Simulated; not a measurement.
# Ga2BMg2, PBE: a self-consistent calculation at fixed positions

Program: an electronic-structure code (development build), plane waves with its own PAW datasets. The cell is a known structure type with other elements put in, then strained and with its atoms displaced. It was generated, and needn't be a real material.

## Input

Lengths are in Å, energies in eV and positions fractional. Keys for the starting density, mixing and convergence are left out.

```yaml
crystal:
  lattice:
    - [4.038187, 0.004303, 0.016953]
    - [-2.015367, 3.553387, -0.023819]
    - [0.02749, -0.028726, 6.576661]
  atoms:
    - { symbol: Ga, position: [0.713548, 0.332052, 0.250814] }
    - { symbol: Ga, position: [0.327683, 0.64388, 0.76928] }
    - { symbol: B, position: [0.95184, 0.957157, 0.979959] }
    - { symbol: Mg, position: [0.584005, 0.215845, 0.63725] }
    - { symbol: Mg, position: [0.366792, 0.635418, 0.362437] }
kpoints:
  mp_grid: { grid: [5, 5, 3], shift: [0.0, 0.5, 0.0] }
magnetization:
  spin_polarized: false
scf:
  occupations: { method: fermi_dirac, width: 0.0659 }
  lower_state_search: "off"
hamiltonian:
  pseudopotentials: { kind: paw }
  xc: pbe
basis:
  ecutwfc: 420
```

## Result

- Free energy: -11564.3375 eV per cell, -2312.8675 eV per atom (its zero depends on the PAW datasets)
- Energy extrapolated to zero smearing: -11564.3216 eV per cell
- Valence electrons: 49
- k-points at the start of the run: 38
- Spin: not polarised

Electrons near each atom are the smooth valence density's integral over a sphere (radii in Å: Ga 1.40, B 1.15, Mg 1.40). The spheres may overlap, only waves up to 11 Å⁻¹ are summed, and the values aren't ionic charges.

| Atom | Electrons |
|---|---|
| Ga 1 | 12.02 |
| Ga 2 | 12.05 |
| B 3 | 2.08 |
| Mg 4 | 9.26 |
| Mg 5 | 9.23 |

Long-wave Fourier components of the smooth valence density, as its integral over the cell times exp(-iG·r), in electrons:

| h k l | d, Å | Re | Im |
|---|---|---|---|
| 0 0 1 | 6.576 | -7.89 | 0.21 |
| 0 1 0 | 3.555 | -12.7 | -2.08 |
| 1 0 0 | 3.515 | -16.9 | -0.46 |
| 1 -1 0 | 3.508 | -15.5 | 4.32 |
| 0 0 2 | 3.288 | -19.6 | 2.76 |
| 0 1 -1 | 3.139 | 8.65 | -1.54 |
| 0 1 1 | 3.116 | -3.20 | 6.19 |
| 1 -1 1 | 3.110 | -0.58 | 0.08 |
| 1 0 1 | 3.104 | 18.2 | -2.65 |
| 1 0 -1 | 3.096 | -2.28 | 3.61 |
| 1 -1 -1 | 3.080 | 9.80 | -0.27 |
| 0 1 -2 | 2.425 | 22.0 | 7.75 |
| 1 -1 2 | 2.413 | -2.10 | 0.94 |
| 1 0 2 | 2.405 | 16.8 | 0.04 |

This state isn't known to be the ground state.
